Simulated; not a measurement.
# Zn2Ni4O8, a composed functional: a self-consistent calculation at fixed positions

Program: an electronic-structure code (development build), plane waves with its own PAW datasets. The cell is a known structure type with other elements put in, at an estimated volume. It was generated, and needn't be a real material.

## Input

Lengths are in Å, energies in eV and positions fractional. Keys for the starting density, mixing and convergence are left out.

```yaml
crystal:
  lattice:
    - [0.0, 4.16829169, 4.16829169]
    - [4.16829169, 0.0, 4.16829169]
    - [4.16829169, 4.16829169, 0.0]
  atoms:
    - { symbol: Zn, position: [0.125, 0.125, 0.125] }
    - { symbol: Zn, position: [0.875, 0.875, 0.875] }
    - { symbol: Ni, position: [0.5, 0.5, 0.5] }
    - { symbol: Ni, position: [0.0, 0.5, 0.5] }
    - { symbol: Ni, position: [0.5, 0.5, 0.0] }
    - { symbol: Ni, position: [0.5, 0.0, 0.5] }
    - { symbol: O, position: [0.2613, 0.2613, 0.2613] }
    - { symbol: O, position: [0.2839, 0.7387, 0.7387] }
    - { symbol: O, position: [0.2613, 0.2613, 0.7161] }
    - { symbol: O, position: [0.7387, 0.2839, 0.7387] }
    - { symbol: O, position: [0.7161, 0.2613, 0.2613] }
    - { symbol: O, position: [0.7387, 0.7387, 0.7387] }
    - { symbol: O, position: [0.2613, 0.7161, 0.2613] }
    - { symbol: O, position: [0.7387, 0.7387, 0.2839] }
kpoints:
  mp_grid: { grid: [4, 4, 4], shift: [0.0, 0.0, 0.0] }
magnetization:
  spin_polarized: false
scf:
  occupations: { method: fermi_dirac, width: 0.0415 }
  lower_state_search: "off"
hamiltonian:
  pseudopotentials: { kind: paw }
  xc: { exchange: r2scan, correlation: pbesol }
basis:
  ecutwfc: 500
```

## Result

- Free energy: -34615.1562 eV per cell, -2472.5112 eV per atom (its zero depends on the PAW datasets)
- Energy extrapolated to zero smearing: -34615.1105 eV per cell
- Valence electrons: 144
- k-points at the start of the run: 8
- Spin: not polarised

Electrons near each atom are the smooth valence density's integral over a sphere (radii in Å: Zn 1.40, Ni 1.38, O 0.95). The spheres may overlap, only waves up to 11 Å⁻¹ are summed, and the values aren't ionic charges.

| Atom | Electrons |
|---|---|
| Zn 1 | 11.66 |
| Zn 2 | 11.66 |
| Ni 3 | 18.04 |
| Ni 4 | 18.04 |
| Ni 5 | 18.04 |
| Ni 6 | 18.04 |
| O 7 | 5.68 |
| O 8 | 5.68 |
| O 9 | 5.68 |
| O 10 | 5.68 |
| O 11 | 5.68 |
| O 12 | 5.68 |
| O 13 | 5.68 |
| O 14 | 5.68 |

Long-wave Fourier components of the smooth valence density, as its integral over the cell times exp(-iG·r), in electrons:

| h k l | d, Å | Re | Im |
|---|---|---|---|
| 0 0 1 | 4.813 | -21.8 | 0.00 |
| 0 1 0 | 4.813 | -21.8 | 0.00 |
| 1 0 0 | 4.813 | -21.8 | 0.00 |
| 1 1 1 | 4.813 | 21.8 | 0.00 |
| 0 1 -1 | 2.947 | 17.3 | 0.00 |
| 1 0 -1 | 2.947 | 17.3 | 0.00 |
| 1 1 2 | 2.947 | -17.3 | 0.00 |
| 1 2 1 | 2.947 | -17.3 | 0.00 |
| 1 -1 0 | 2.947 | 17.3 | 0.00 |
| 2 1 1 | 2.947 | -17.3 | 0.00 |
| 0 1 2 | 2.514 | -34.2 | 0.00 |
| 0 2 1 | 2.514 | -34.2 | 0.00 |
| 1 0 2 | 2.514 | -34.2 | 0.00 |
| 1 1 -1 | 2.514 | 34.2 | 0.00 |

This state isn't known to be the ground state.
